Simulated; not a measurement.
# PdSr2, a composed functional: a self-consistent calculation at fixed positions

Program: an electronic-structure code (development build), plane waves with its own PAW datasets. The cell is a known structure type with other elements put in, at an estimated volume. It was generated, and needn't be a real material.

## Input

Lengths are in Å, energies in eV and positions fractional. Keys for the starting density, mixing and convergence are left out.

```yaml
crystal:
  lattice:
    - [5.430021, 0.0, 0.0]
    - [-2.71501, 4.702537, 0.0]
    - [0.0, 0.0, 3.503405]
  atoms:
    - { symbol: Pd, position: [0.0, 0.0, 0.0] }
    - { symbol: Sr, position: [0.3333, 0.6667, 0.5] }
    - { symbol: Sr, position: [0.6666, 0.3333, 0.5] }
kpoints:
  mp_grid: { grid: [4, 4, 5], shift: [0.0, 0.0, 0.0] }
magnetization:
  spin_polarized: false
scf:
  occupations: { method: fermi_dirac }
  lower_state_search: "off"
hamiltonian:
  pseudopotentials: { kind: paw }
  xc: { exchange: { slater: 0.62, rpbe: 0.38 }, correlation: pbesol }
basis:
  ecutwfc: 420
```

## Result

- Free energy: -13803.0238 eV per cell, -4601.0079 eV per atom (its zero depends on the PAW datasets)
- Energy extrapolated to zero smearing: -13802.9704 eV per cell
- Valence electrons: 38
- k-points at the start of the run: 21
- Spin: not polarised

Electrons near each atom are the smooth valence density's integral over a sphere (radii in Å: Pd 1.40, Sr 1.40). The spheres may overlap, only waves up to 11 Å⁻¹ are summed, and the values aren't ionic charges.

| Atom | Electrons |
|---|---|
| Pd 1 | 16.99 |
| Sr 2 | 8.10 |
| Sr 3 | 8.10 |

Long-wave Fourier components of the smooth valence density, as its integral over the cell times exp(-iG·r), in electrons:

| h k l | d, Å | Re | Im |
|---|---|---|---|
| 0 1 0 | 4.702 | 8.21 | 0.00 |
| 1 -1 0 | 4.702 | 8.21 | 0.00 |
| 1 0 0 | 4.702 | 8.21 | 0.00 |
| 0 0 1 | 3.503 | 2.30 | 0.00 |
| 0 1 1 | 2.809 | 15.2 | 0.00 |
| 0 1 -1 | 2.809 | 15.2 | 0.00 |
| 1 0 1 | 2.809 | 15.2 | 0.00 |
| 1 0 -1 | 2.809 | 15.2 | 0.00 |
| 1 -1 1 | 2.809 | 15.2 | 0.00 |
| 1 -1 -1 | 2.809 | 15.2 | 0.00 |
| 1 1 0 | 2.715 | 18.6 | 0.00 |
| 1 -2 0 | 2.715 | 18.6 | 0.00 |
| 2 -1 0 | 2.715 | 18.6 | 0.01 |
| 0 2 0 | 2.351 | 5.83 | 0.00 |

This state isn't known to be the ground state.
